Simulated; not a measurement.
# SCFe2, a composed functional: a self-consistent calculation at fixed positions

Program: an electronic-structure code (development build), plane waves with its own PAW datasets. The cell is a known structure type with other elements put in, at an estimated volume. It was generated, and needn't be a real material.

## Input

Lengths are in Å, energies in eV and positions fractional. Keys for the starting density, mixing and convergence are left out.

```yaml
crystal:
  lattice:
    - [1.541839, 2.670539, 0.0]
    - [-1.541839, 2.670539, 0.0]
    - [0.0, -1.780359, 5.749359]
  atoms:
    - { symbol: S, position: [0.0, 0.0001, 0.0001] }
    - { symbol: C, position: [0.5, 0.5, 0.5] }
    - { symbol: Fe, position: [0.2322, 0.2322, 0.6966] }
    - { symbol: Fe, position: [0.7678, 0.7678, 0.3034] }
kpoints:
  mp_grid: { grid: [5, 5, 2], shift: [0, 0, 0] }
magnetization:
  spin_polarized: false
scf:
  occupations: { method: fermi_dirac }
hamiltonian:
  pseudopotentials: { kind: paw }
  xc:
    exchange: hjs_pbesol
    correlation: pbesol
    exx: { coeff: 0.251, omega: 0.268 }
basis:
  ecutwfc: 420
```

## Result

The hybrid ran on the mesh above. Its free energy and density were then corrected to a 7×7×3 mesh, by adding the change that a PBEsol run showed between the two meshes.

- Free energy: -10047.1020 eV per cell, -2511.7755 eV per atom (its zero depends on the PAW datasets)
- Valence electrons: 42
- k-points at the start of the run: 26
- Spin: not polarised

Electrons near each atom are the smooth valence density's integral over a sphere (radii in Å: S 1.32, C 1.06, Fe 1.40). The spheres may overlap, only waves up to 11 Å⁻¹ are summed, and the values aren't ionic charges.

| Atom | Electrons |
|---|---|
| S 1 | 5.37 |
| C 2 | 3.67 |
| Fe 3 | 15.84 |
| Fe 4 | 15.84 |

Long-wave Fourier components of the smooth valence density, as its integral over the cell times exp(-iG·r), in electrons:

| h k l | d, Å | Re | Im |
|---|---|---|---|
| 0 0 1 | 5.749 | -8.20 | 0.00 |
| 0 0 2 | 2.875 | -12.8 | 0.00 |
| 0 1 0 | 2.639 | 2.37 | 0.00 |
| 1 0 0 | 2.639 | 2.37 | 0.00 |
| 1 1 -1 | 2.639 | 2.36 | 0.00 |
| 0 1 -1 | 2.551 | -16.4 | 0.00 |
| 1 0 -1 | 2.551 | -16.4 | 0.00 |
| 1 1 0 | 2.551 | -16.4 | 0.00 |
| 0 1 1 | 2.270 | 19.7 | 0.00 |
| 1 0 1 | 2.270 | 19.7 | 0.00 |
| 1 1 -2 | 2.270 | 19.7 | 0.00 |
| 0 1 -2 | 2.112 | 9.15 | 0.00 |
| 1 0 -2 | 2.112 | 9.15 | 0.00 |
| 1 1 1 | 2.112 | 9.14 | 0.00 |

This state isn't known to be the ground state.
